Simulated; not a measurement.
# Si2Se2Zr2, PBE: a self-consistent calculation at fixed positions

Program: an electronic-structure code (development build), plane waves with its own PAW datasets. The cell is strained, with displaced atoms. It was generated, and needn't be a real material.

## Input

Lengths are in Å, energies in eV and positions fractional. Keys for the starting density, mixing and convergence are left out.

```yaml
crystal:
  lattice:
    - [3.491282, 0.079416, -0.06027]
    - [0.079416, 3.501129, 0.018654]
    - [-0.139033, 0.043032, 8.149726]
  atoms:
    - { symbol: Si, position: [0.005114, 0.018845, 0.979369] }
    - { symbol: Si, position: [0.489843, 0.467213, 0.024831] }
    - { symbol: Se, position: [0.540042, 0.970956, 0.59754] }
    - { symbol: Se, position: [0.975606, 0.48448, 0.39199] }
    - { symbol: Zr, position: [0.503129, 0.974077, 0.265125] }
    - { symbol: Zr, position: [0.012287, 0.491525, 0.735593] }
kpoints:
  mp_grid: { grid: [5, 5, 3], shift: [0.0, 0.5, 0.5] }
magnetization:
  spin_polarized: false
scf:
  occupations: { method: fermi_dirac }
  lower_state_search: "off"
hamiltonian:
  pseudopotentials: { kind: paw }
  xc: pbe
basis:
  ecutwfc: 420
```

## Result

- Free energy: -20582.3761 eV per cell, -3430.3960 eV per atom (its zero depends on the PAW datasets)
- Energy extrapolated to zero smearing: -20582.3573 eV per cell
- Valence electrons: 64
- k-points at the start of the run: 38
- Spin: not polarised

Electrons near each atom are the smooth valence density's integral over a sphere (radii in Å: Si 1.40, Se 1.40, Zr 1.40). The spheres may overlap, only waves up to 11 Å⁻¹ are summed, and the values aren't ionic charges.

| Atom | Electrons |
|---|---|
| Si 1 | 3.73 |
| Si 2 | 3.75 |
| Se 3 | 15.38 |
| Se 4 | 15.40 |
| Zr 5 | 10.36 |
| Zr 6 | 10.27 |

Long-wave Fourier components of the smooth valence density, as the integral over the cell of the density times exp(-iG·r), in electrons:

| h k l | d, Å | Re | Im |
|---|---|---|---|
| 0 0 1 | 8.146 | -19.3 | -0.88 |
| 0 0 2 | 4.073 | -4.71 | 0.43 |
| 0 1 0 | 3.498 | -0.18 | 1.22 |
| 1 0 0 | 3.487 | 0.20 | 4.23 |
| 1 0 -1 | 3.247 | 0.22 | -3.68 |
| 0 1 1 | 3.228 | -0.86 | -0.15 |
| 0 1 -1 | 3.201 | 0.20 | -2.61 |
| 1 0 1 | 3.166 | 0.36 | -4.06 |
| 0 0 3 | 2.715 | 11.5 | 0.67 |
| 1 0 -2 | 2.695 | -1.94 | -16.3 |
| 0 1 2 | 2.669 | 3.77 | -17.2 |
| 0 1 -2 | 2.638 | -1.15 | 16.3 |
| 1 0 2 | 2.605 | -0.39 | 18.5 |
| 1 1 0 | 2.528 | -27.3 | -2.23 |

This state isn't known to be the ground state.
